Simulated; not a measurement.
# Rb2S, PBE: a self-consistent calculation at fixed positions

Program: an electronic-structure code (development build), plane waves with its own PAW datasets. The cell is strained, with displaced atoms. It was generated, and needn't be a real material.

## Input

Lengths are in Å, energies in eV and positions fractional. Keys for the starting density, mixing and convergence are left out.

```yaml
crystal:
  lattice:
    - [-0.011629, 3.711496, 3.931273]
    - [3.89196, -0.067597, 3.987241]
    - [3.81252, 3.688025, 0.011843]
  atoms:
    - { symbol: Rb, position: [0.267528, 0.235255, 0.249294] }
    - { symbol: Rb, position: [0.732107, 0.769247, 0.720548] }
    - { symbol: S, position: [0.073904, 0.998661, 0.945647] }
kpoints:
  mp_grid: { grid: [4, 4, 4], shift: [0.0, 0.5, 0.5] }
magnetization:
  spin_polarized: false
scf:
  occupations: { method: fermi_dirac, width: 0.0313 }
  lower_state_search: "off"
hamiltonian:
  pseudopotentials: { kind: paw }
  xc: pbe
basis:
  ecutwfc: 420
```

## Result

- Free energy: -7439.5383 eV per cell, -2479.8461 eV per atom (its zero depends on the PAW datasets)
- Energy extrapolated to zero smearing: -7439.5383 eV per cell
- Valence electrons: 24
- k-points at the start of the run: 32
- Spin: not polarised

Electrons near each atom are the smooth valence density's integral over a sphere (radii in Å: Rb 1.40, S 1.32). The spheres may overlap, only waves up to 11 Å⁻¹ are summed, and the values aren't ionic charges.

| Atom | Electrons |
|---|---|
| Rb 1 | 7.49 |
| Rb 2 | 7.50 |
| S 3 | 5.27 |

Long-wave Fourier components of the smooth valence density, as its integral over the cell times exp(-iG·r), in electrons:

| h k l | d, Å | Re | Im |
|---|---|---|---|
| 0 1 0 | 4.518 | 5.89 | 0.02 |
| 1 0 0 | 4.434 | 2.72 | -2.04 |
| 1 1 1 | 4.411 | 5.61 | -0.43 |
| 0 0 1 | 4.395 | 3.16 | 1.41 |
| 1 1 0 | 3.953 | -7.50 | -1.57 |
| 0 1 1 | 3.857 | -7.20 | 0.42 |
| 1 0 1 | 3.733 | -6.63 | -1.43 |
| 1 2 1 | 2.784 | 9.78 | 0.26 |
| 1 0 -1 | 2.737 | 8.78 | -2.28 |
| 0 1 -1 | 2.729 | 9.15 | -1.50 |
| 1 -1 0 | 2.715 | 8.95 | -0.89 |
| 2 1 1 | 2.699 | 8.74 | -0.59 |
| 1 1 2 | 2.651 | 8.69 | 1.67 |
| 1 2 0 | 2.390 | 0.73 | -0.63 |

This state isn't known to be the ground state.
